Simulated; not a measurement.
# Cu4P6Hf2, a composed functional: a self-consistent calculation at fixed positions

Program: an electronic-structure code (development build), plane waves with its own PAW datasets. The cell is a known structure type with other elements put in, then strained and with its atoms displaced. It was generated, and needn't be a real material.

## Input

Lengths are in Å, energies in eV and positions fractional. Keys for the starting density, mixing and convergence are left out.

```yaml
crystal:
  lattice:
    - [-0.015265, 3.508696, 0.007066]
    - [8.539903, -1.792356, -0.123531]
    - [0.84537, -0.015866, -6.223733]
  atoms:
    - { symbol: Cu, position: [0.001953, 0.913176, 0.130171] }
    - { symbol: Cu, position: [0.072604, 0.077468, 0.830999] }
    - { symbol: P, position: [0.40133, 0.846889, 0.357946] }
    - { symbol: P, position: [0.601177, 0.142121, 0.644373] }
    - { symbol: P, position: [0.275324, 0.513263, 0.805525] }
    - { symbol: P, position: [0.734571, 0.475688, 0.222335] }
    - { symbol: Cu, position: [0.270073, 0.573351, 0.448422] }
    - { symbol: Cu, position: [0.707631, 0.437685, 0.561406] }
    - { symbol: P, position: [0.879589, 0.859842, 0.797527] }
    - { symbol: P, position: [0.110061, 0.174253, 0.178201] }
    - { symbol: Hf, position: [0.367504, 0.701532, 0.072527] }
    - { symbol: Hf, position: [0.595061, 0.285422, 0.952497] }
kpoints:
  mp_grid: { grid: [5, 2, 3], shift: [0.0, 0.5, 0.0] }
magnetization:
  spin_polarized: false
scf:
  occupations: { method: gaussian, width: 0.0636 }
  lower_state_search: "off"
hamiltonian:
  pseudopotentials: { kind: paw }
  xc: { exchange: { b88: 0.53, slater: 0.47 }, correlation: lyp }
basis:
  ecutwfc: 420
```

## Result

- Free energy: -61897.3377 eV per cell, -5158.1115 eV per atom (its zero depends on the PAW datasets)
- Energy extrapolated to zero smearing: -61897.3295 eV per cell
- Valence electrons: 158
- k-points at the start of the run: 15
- Spin: not polarised

Electrons near each atom are the smooth valence density's integral over a sphere (radii in Å: Cu 1.40, P 1.39, Hf 1.40). The spheres may overlap, only waves up to 11 Å⁻¹ are summed, and the values aren't ionic charges.

| Atom | Electrons |
|---|---|
| Cu 1 | 19.55 |
| Cu 2 | 19.96 |
| P 3 | 4.80 |
| P 4 | 4.83 |
| P 5 | 4.81 |
| P 6 | 4.95 |
| Cu 7 | 19.42 |
| Cu 8 | 19.37 |
| P 9 | 5.11 |
| P 10 | 4.92 |
| Hf 11 | 24.52 |
| Hf 12 | 24.72 |

Long-wave Fourier components of the smooth valence density, as its integral over the cell times exp(-iG·r), in electrons:

| h k l | d, Å | Re | Im |
|---|---|---|---|
| 0 1 0 | 8.438 | -12.9 | 0.91 |
| 0 0 1 | 6.211 | 30.8 | 0.20 |
| 0 1 1 | 5.400 | 65.7 | 2.55 |
| 0 1 -1 | 4.681 | 0.95 | -5.14 |
| 0 2 0 | 4.219 | 4.21 | -2.67 |
| 0 2 1 | 3.759 | -33.8 | 9.36 |
| 1 -1 0 | 3.441 | 5.02 | -8.93 |
| 1 0 0 | 3.429 | -6.12 | -10.6 |
| 0 2 -1 | 3.272 | -44.5 | -3.46 |
| 0 0 2 | 3.106 | 32.3 | -7.47 |
| 0 1 2 | 3.066 | -9.77 | 1.64 |
| 1 -1 -1 | 3.054 | -2.19 | -13.3 |
| 1 0 1 | 3.036 | -13.6 | -4.48 |
| 1 -2 0 | 2.988 | 71.2 | -1.81 |

This state isn't known to be the ground state.
